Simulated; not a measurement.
# Os8Th4, PBE: a self-consistent calculation at fixed positions

Program: an electronic-structure code (development build), plane waves with its own PAW datasets. The cell is a known structure type with other elements put in, then strained and with its atoms displaced. It was generated, and needn't be a real material.

## Input

Lengths are in Å, energies in eV and positions fractional. Keys for the starting density, mixing and convergence are left out.

```yaml
crystal:
  lattice:
    - [5.640952, 0.120278, 0.134822]
    - [-2.716312, 4.876311, -0.017938]
    - [0.221525, 0.093865, 9.376659]
  atoms:
    - { symbol: Os, position: [0.831545, 0.656898, 0.246714] }
    - { symbol: Os, position: [0.168122, 0.816548, 0.758888] }
    - { symbol: Os, position: [0.317323, 0.150742, 0.247182] }
    - { symbol: Os, position: [0.136829, 0.304016, 0.752343] }
    - { symbol: Os, position: [0.846852, 0.179757, 0.246245] }
    - { symbol: Os, position: [0.65013, 0.827957, 0.741216] }
    - { symbol: Th, position: [0.324943, 0.676397, 0.063957] }
    - { symbol: Th, position: [0.669499, 0.338403, 0.553559] }
    - { symbol: Th, position: [0.325383, 0.68342, 0.453103] }
    - { symbol: Th, position: [0.667745, 0.336837, 0.938836] }
    - { symbol: Os, position: [0.00849, 0.01583, 0.994208] }
    - { symbol: Os, position: [0.007505, 0.994019, 0.494411] }
kpoints:
  mp_grid: { grid: [4, 4, 2], shift: [0.5, 0.0, 0.5] }
magnetization:
  spin_polarized: false
scf:
  occupations: { method: fermi_dirac }
  lower_state_search: "off"
hamiltonian:
  pseudopotentials: { kind: paw }
  xc: pbe
basis:
  ecutwfc: 420
```

## Result

- Free energy: -144011.5623 eV per cell, -12000.9635 eV per atom (its zero depends on the PAW datasets)
- Energy extrapolated to zero smearing: -144011.3303 eV per cell
- Valence electrons: 176
- k-points at the start of the run: 16
- Spin: not polarised

Electrons near each atom are the smooth valence density's integral over a sphere (radii in Å: Os 1.40, Th 1.40). The spheres may overlap, only waves up to 11 Å⁻¹ are summed, and the values aren't ionic charges.

| Atom | Electrons |
|---|---|
| Os 1 | 14.66 |
| Os 2 | 14.70 |
| Os 3 | 14.69 |
| Os 4 | 14.69 |
| Os 5 | 14.67 |
| Os 6 | 14.67 |
| Th 7 | 8.56 |
| Th 8 | 8.56 |
| Th 9 | 8.58 |
| Th 10 | 8.55 |
| Os 11 | 14.69 |
| Os 12 | 14.67 |

Long-wave Fourier components of the smooth valence density, as its integral over the cell times exp(-iG·r), in electrons:

| h k l | d, Å | Re | Im |
|---|---|---|---|
| 0 0 1 | 9.367 | 0.59 | 0.23 |
| 1 0 0 | 4.982 | 26.8 | -2.09 |
| 0 1 0 | 4.933 | 24.0 | -0.33 |
| 1 -1 0 | 4.806 | 19.0 | -0.79 |
| 0 0 2 | 4.684 | -28.0 | -0.07 |
| 1 0 1 | 4.494 | 12.3 | -2.39 |
| 0 1 1 | 4.398 | -12.8 | -1.84 |
| 0 1 -1 | 4.331 | 12.6 | -2.81 |
| 1 -1 1 | 4.331 | -14.8 | -0.42 |
| 1 0 -1 | 4.309 | -9.89 | 0.34 |
| 1 -1 -1 | 4.223 | 14.5 | 1.42 |
| 1 0 2 | 3.502 | 2.75 | 1.88 |
| 0 1 2 | 3.428 | 4.25 | 1.70 |
| 1 -1 2 | 3.407 | 6.69 | -1.17 |

This state isn't known to be the ground state.
